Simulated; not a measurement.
# In2Ir3Cl8Br2, PBE +U: a self-consistent calculation at fixed positions

Program: an electronic-structure code (development build), plane waves with its own PAW datasets. The cell is a crystal's, with a point defect. It was generated, and needn't be a real material.

## Input

Lengths are in Å, energies in eV and positions fractional. Keys for the starting density, mixing and convergence are left out.

```yaml
crystal:
  lattice:
    - [-0.006659, 3.804267, 0.004455]
    - [9.643742, -1.918994, 0.007239]
    - [-4.431842, 1.898444, -9.773476]
  atoms:
    - { symbol: In, position: [0.864343, 0.111765, 0.427124] }
    - { symbol: In, position: [0.164997, 0.889708, 0.558176] }
    - { symbol: Ir, position: [0.184816, 0.306785, 0.904106] }
    - { symbol: Ir, position: [0.804968, 0.695008, 0.098668] }
    - { symbol: Ir, position: [0.43919, 0.673391, 0.774212] }
    - { symbol: Cl, position: [0.303422, 0.927038, 0.348628] }
    - { symbol: Cl, position: [0.718512, 0.084706, 0.65047] }
    - { symbol: Cl, position: [0.60007, 0.163194, 0.986555] }
    - { symbol: Cl, position: [0.434147, 0.829121, 0.01523] }
    - { symbol: Cl, position: [0.176013, 0.507932, 0.149234] }
    - { symbol: Cl, position: [0.828995, 0.494131, 0.855496] }
    - { symbol: Cl, position: [0.950326, 0.142041, 0.226356] }
    - { symbol: Cl, position: [0.035335, 0.856147, 0.781805] }
    - { symbol: Br, position: [0.394323, 0.318595, 0.528931] }
    - { symbol: Br, position: [0.590632, 0.667914, 0.471129] }
kpoints:
  mp_grid: { grid: [5, 2, 2], shift: [0.5, 0.5, 0.5] }
magnetization:
  spin_polarized: false
scf:
  occupations: { method: fermi_dirac }
  lower_state_search: "off"
hamiltonian:
  pseudopotentials: { kind: paw }
  xc: pbe
  hubbard:
    projectors: all-electron-ortho-atomic
    sites: [{ species: Ir, l: d, u_eff: 0.8 }]
basis:
  ecutwfc: 420
```

## Result

- Free energy: -61199.1482 eV per cell, -4079.9432 eV per atom (its zero depends on the PAW datasets)
- Energy extrapolated to zero smearing: -61198.9044 eV per cell
- Valence electrons: 147
- k-points at the start of the run: 10
- Spin: not polarised

Electrons near each atom are the smooth valence density's integral over a sphere (radii in Å: In 1.40, Ir 1.40, Cl 1.28, Br 1.40). The spheres may overlap, only waves up to 11 Å⁻¹ are summed, and the values aren't ionic charges.

| Atom | Electrons |
|---|---|
| In 1 | 11.63 |
| In 2 | 11.49 |
| Ir 3 | 15.43 |
| Ir 4 | 15.48 |
| Ir 5 | 15.57 |
| Cl 6 | 6.32 |
| Cl 7 | 6.26 |
| Cl 8 | 6.08 |
| Cl 9 | 6.15 |
| Cl 10 | 6.08 |
| Cl 11 | 6.12 |
| Cl 12 | 6.24 |
| Cl 13 | 6.20 |
| Br 14 | 6.12 |
| Br 15 | 6.05 |

Eigenvalues of the Hubbard occupation matrices (for one spin):

- Ir 3 5d: 0.49 0.58 0.97 0.97 0.98
- Ir 4 5d: 0.43 0.67 0.96 0.97 0.98
- Ir 5 5d: 0.52 0.66 0.95 0.95 0.96

Long-wave Fourier components of the smooth valence density, as its integral over the cell times exp(-iG·r), in electrons:

| h k l | d, Å | Re | Im |
|---|---|---|---|
| 0 0 1 | 9.771 | 9.64 | 14.2 |
| 0 1 0 | 8.777 | 7.13 | 13.5 |
| 0 1 -1 | 8.509 | -23.0 | 10.8 |
| 0 1 1 | 5.497 | -28.9 | -4.90 |
| 0 1 -2 | 5.301 | -13.7 | -10.5 |
| 0 0 2 | 4.886 | 13.3 | 5.61 |
| 0 2 -1 | 4.816 | -6.86 | 7.03 |
| 0 2 0 | 4.389 | -21.3 | -11.9 |
| 0 2 -2 | 4.255 | -3.04 | 12.2 |
| 1 -1 1 | 3.714 | -0.80 | 3.69 |
| 1 0 0 | 3.711 | 4.27 | -3.97 |
| 0 1 2 | 3.672 | 26.1 | -10.1 |
| 1 -1 0 | 3.599 | 9.70 | 13.6 |
| 1 0 1 | 3.591 | 12.0 | -8.85 |

This state isn't known to be the ground state.
